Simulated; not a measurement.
# Ta7C7, r2SCAN: a self-consistent calculation at fixed positions

Program: an electronic-structure code (development build), plane waves with its own PAW datasets. The cell is a slab in vacuum. It was generated, and needn't be a real material.

## Input

Lengths are in Å, energies in eV and positions fractional. Keys for the starting density, mixing and convergence are left out.

```yaml
crystal:
  lattice:
    - [4.34545, 0.0, 0.0]
    - [-0.033013, -3.044388, 0.0]
    - [0.0, 0.0, 23.161057]
  atoms:
    - { symbol: Ta, position: [0.199572, 0.253501, 0.041539] }
    - { symbol: Ta, position: [0.778693, 0.813047, 0.106085] }
    - { symbol: Ta, position: [0.250803, 0.278646, 0.177075] }
    - { symbol: Ta, position: [0.763332, 0.795468, 0.240608] }
    - { symbol: Ta, position: [0.284246, 0.382291, 0.313617] }
    - { symbol: Ta, position: [0.807363, 0.85489, 0.384385] }
    - { symbol: Ta, position: [0.25826, 0.398842, 0.452487] }
    - { symbol: C, position: [0.756067, 0.247399, 0.033439] }
    - { symbol: C, position: [0.282983, 0.750304, 0.10466] }
    - { symbol: C, position: [0.779459, 0.314783, 0.179404] }
    - { symbol: C, position: [0.258576, 0.845241, 0.243931] }
    - { symbol: C, position: [0.821002, 0.291048, 0.315439] }
    - { symbol: C, position: [0.283866, 0.876061, 0.390723] }
    - { symbol: C, position: [0.736417, 0.371035, 0.455181] }
kpoints:
  mp_grid: { grid: [4, 6, 1], shift: [0.5, 0.5, 0.0] }
magnetization:
  spin_polarized: false
scf:
  occupations: { method: fermi_dirac, width: 0.1385 }
  lower_state_search: "off"
hamiltonian:
  pseudopotentials: { kind: paw }
  xc: r2scan
basis:
  ecutwfc: 500
```

## Result

- Free energy: -71372.3748 eV per cell, -5098.0268 eV per atom (its zero depends on the PAW datasets)
- Energy extrapolated to zero smearing: -71372.2238 eV per cell
- Valence electrons: 119
- k-points at the start of the run: 12
- Spin: not polarised

Electrons near each atom are the smooth valence density's integral over a sphere (radii in Å: Ta 1.40, C 1.06). The spheres may overlap, only waves up to 11 Å⁻¹ are summed, and the values aren't ionic charges.

| Atom | Electrons |
|---|---|
| Ta 1 | 11.71 |
| Ta 2 | 11.70 |
| Ta 3 | 11.84 |
| Ta 4 | 11.84 |
| Ta 5 | 11.67 |
| Ta 6 | 11.73 |
| Ta 7 | 11.58 |
| C 8 | 3.91 |
| C 9 | 4.17 |
| C 10 | 4.29 |
| C 11 | 4.25 |
| C 12 | 4.14 |
| C 13 | 4.20 |
| C 14 | 3.83 |

Long-wave Fourier components of the smooth valence density, as its integral over the cell times exp(-iG·r), in electrons:

| h k l | d, Å | Re | Im |
|---|---|---|---|
| 0 0 1 | 23.161 | 2.48 | -77.7 |
| 0 0 2 | 11.581 | -3.46 | -1.27 |
| 0 0 3 | 7.720 | 0.47 | -25.2 |
| 0 0 4 | 5.790 | -3.18 | 1.09 |
| 0 0 5 | 4.632 | 3.39 | -15.8 |
| 1 0 0 | 4.345 | 6.39 | -5.79 |
| 1 0 1 | 4.271 | 1.81 | -2.43 |
| 1 0 -1 | 4.271 | 4.04 | 4.46 |
| 1 0 2 | 4.068 | 2.73 | -6.17 |
| 1 0 -2 | 4.068 | 0.90 | -3.83 |
| 0 0 6 | 3.860 | -5.42 | -2.61 |
| 1 0 3 | 3.787 | 0.46 | -3.69 |
| 1 0 -3 | 3.787 | 4.20 | 3.63 |
| 1 0 4 | 3.475 | -1.29 | -7.39 |

This state isn't known to be the ground state.
